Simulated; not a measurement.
# EuCo, r2SCAN: a self-consistent calculation at fixed positions

Program: an electronic-structure code (development build), plane waves with its own PAW datasets. The cell is a known structure type with other elements put in, then strained and with its atoms displaced. It was generated, and needn't be a real material.

## Input

Lengths are in Å, energies in eV and positions fractional. Keys for the starting density, mixing and convergence are left out.

```yaml
crystal:
  lattice:
    - [3.82302, 0.022604, 0.014437]
    - [0.022604, 3.827719, 0.02331]
    - [0.014437, 0.02331, 3.792987]
  atoms:
    - { symbol: Eu, position: [0.02693, 0.010013, 0.960219] }
    - { symbol: Co, position: [0.445668, 0.517563, 0.543775] }
kpoints:
  mp_grid: { grid: [5, 5, 5], shift: [0.5, 0.5, 0.0] }
magnetization:
  spin_polarized: false
scf:
  occupations: { method: methfessel_paxton, width: 0.0628 }
hamiltonian:
  pseudopotentials: { kind: paw }
  xc: r2scan
basis:
  ecutwfc: 500
```

## Result

- Free energy: -13902.5310 eV per cell, -6951.2655 eV per atom (its zero depends on the PAW datasets)
- Energy extrapolated to zero smearing: -13902.5304 eV per cell
- Valence electrons: 34
- k-points at the start of the run: 63
- Spin: not polarised

Electrons near each atom are the smooth valence density's integral over a sphere (radii in Å: Eu 1.40, Co 1.39). The spheres may overlap, only waves up to 11 Å⁻¹ are summed, and the values aren't ionic charges.

| Atom | Electrons |
|---|---|
| Eu 1 | 14.59 |
| Co 2 | 16.17 |

Long-wave Fourier components of the smooth valence density, as its integral over the cell times exp(-iG·r), in electrons:

| h k l | d, Å | Re | Im |
|---|---|---|---|
| 0 1 0 | 3.827 | -2.51 | 0.83 |
| 1 0 0 | 3.823 | -1.91 | -6.71 |
| 0 0 1 | 3.793 | -2.39 | 6.69 |
| 1 1 0 | 2.721 | 20.1 | 0.75 |
| 0 1 1 | 2.711 | 19.5 | -2.88 |
| 1 0 1 | 2.703 | 20.5 | 1.49 |
| 1 -1 0 | 2.689 | 19.2 | 4.28 |
| 1 0 -1 | 2.682 | 17.4 | 3.41 |
| 0 1 -1 | 2.678 | 19.8 | -0.69 |
| 1 1 1 | 2.225 | -3.43 | 0.58 |
| 1 -1 -1 | 2.197 | -1.23 | -9.23 |
| 1 1 -1 | 2.196 | -2.90 | -8.17 |
| 1 -1 1 | 2.190 | -3.38 | -0.84 |
| 0 2 0 | 1.914 | 14.4 | -2.70 |

This state isn't known to be the ground state.
